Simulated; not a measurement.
# O4Ta4N4, PBE: a self-consistent calculation at fixed positions

Program: an electronic-structure code (development build), plane waves with its own PAW datasets. The cell matches entry 1525454 of the Crystallography Open Database, at 1.014 times its volume per atom.

## Input

Lengths are in Å, energies in eV and positions fractional. Keys for the starting density, mixing and convergence are left out.

```yaml
crystal:
  lattice:
    - [4.991743, 0.0, 0.0]
    - [0.0, 5.061073, 0.0]
    - [-0.865245, 0.0, 5.137426]
  atoms:
    - { symbol: O, position: [0.065, 0.3331, 0.3439] }
    - { symbol: O, position: [0.935, 0.8331, 0.1561] }
    - { symbol: O, position: [0.935, 0.6669, 0.6561] }
    - { symbol: O, position: [0.065, 0.1669, 0.8439] }
    - { symbol: Ta, position: [0.2921, 0.044, 0.215] }
    - { symbol: Ta, position: [0.7079, 0.544, 0.285] }
    - { symbol: Ta, position: [0.7079, 0.956, 0.785] }
    - { symbol: Ta, position: [0.2921, 0.456, 0.715] }
    - { symbol: "N", position: [0.4425, 0.7529, 0.4819] }
    - { symbol: "N", position: [0.5575, 0.2529, 0.0181] }
    - { symbol: "N", position: [0.5575, 0.2471, 0.5181] }
    - { symbol: "N", position: [0.4425, 0.7471, 0.9819] }
kpoints:
  mp_grid: { grid: [4, 4, 4], shift: [0.0, 0.5, 0.0] }
magnetization:
  spin_polarized: false
scf:
  occupations: { method: fermi_dirac }
  lower_state_search: "off"
hamiltonian:
  pseudopotentials: { kind: paw }
  xc: pbe
total_charge: 1
basis:
  ecutwfc: 420
```

## Result

- Free energy: -43560.8889 eV per cell, -3630.0741 eV per atom (its zero depends on the PAW datasets)
- Energy extrapolated to zero smearing: -43560.8039 eV per cell
- Valence electrons: 95
- k-points at the start of the run: 20
- Spin: not polarised

Electrons near each atom are the smooth valence density's integral over a sphere (radii in Å: O 0.95, Ta 1.40, N 1.02). The spheres may overlap, only waves up to 11 Å⁻¹ are summed, and the values aren't ionic charges.

| Atom | Electrons |
|---|---|
| O 1 | 5.75 |
| O 2 | 5.75 |
| O 3 | 5.75 |
| O 4 | 5.75 |
| Ta 5 | 11.51 |
| Ta 6 | 11.51 |
| Ta 7 | 11.51 |
| Ta 8 | 11.51 |
| N 9 | 5.05 |
| N 10 | 5.05 |
| N 11 | 5.05 |
| N 12 | 5.05 |

Long-wave Fourier components of the smooth valence density, as its integral over the cell times exp(-iG·r), in electrons:

| h k l | d, Å | Re | Im |
|---|---|---|---|
| 1 0 0 | 4.922 | -6.57 | 0.00 |
| 0 1 1 | 3.605 | 11.7 | 0.00 |
| 0 1 -1 | 3.605 | 11.7 | 0.00 |
| 1 1 0 | 3.529 | -9.14 | 0.00 |
| 1 -1 0 | 3.529 | 9.14 | 0.00 |
| 1 1 -1 | 3.085 | 24.4 | 0.00 |
| 1 -1 -1 | 3.085 | 24.4 | 0.00 |
| 1 1 1 | 2.759 | -15.0 | 0.00 |
| 1 -1 1 | 2.759 | -15.0 | 0.00 |
| 0 0 2 | 2.569 | -13.5 | 0.00 |
| 0 2 0 | 2.530 | -2.31 | 0.00 |
| 2 0 0 | 2.461 | 2.01 | 0.00 |
| 1 0 -2 | 2.450 | -9.54 | 0.00 |
| 0 1 2 | 2.291 | 7.05 | 0.00 |

This state isn't known to be the ground state.
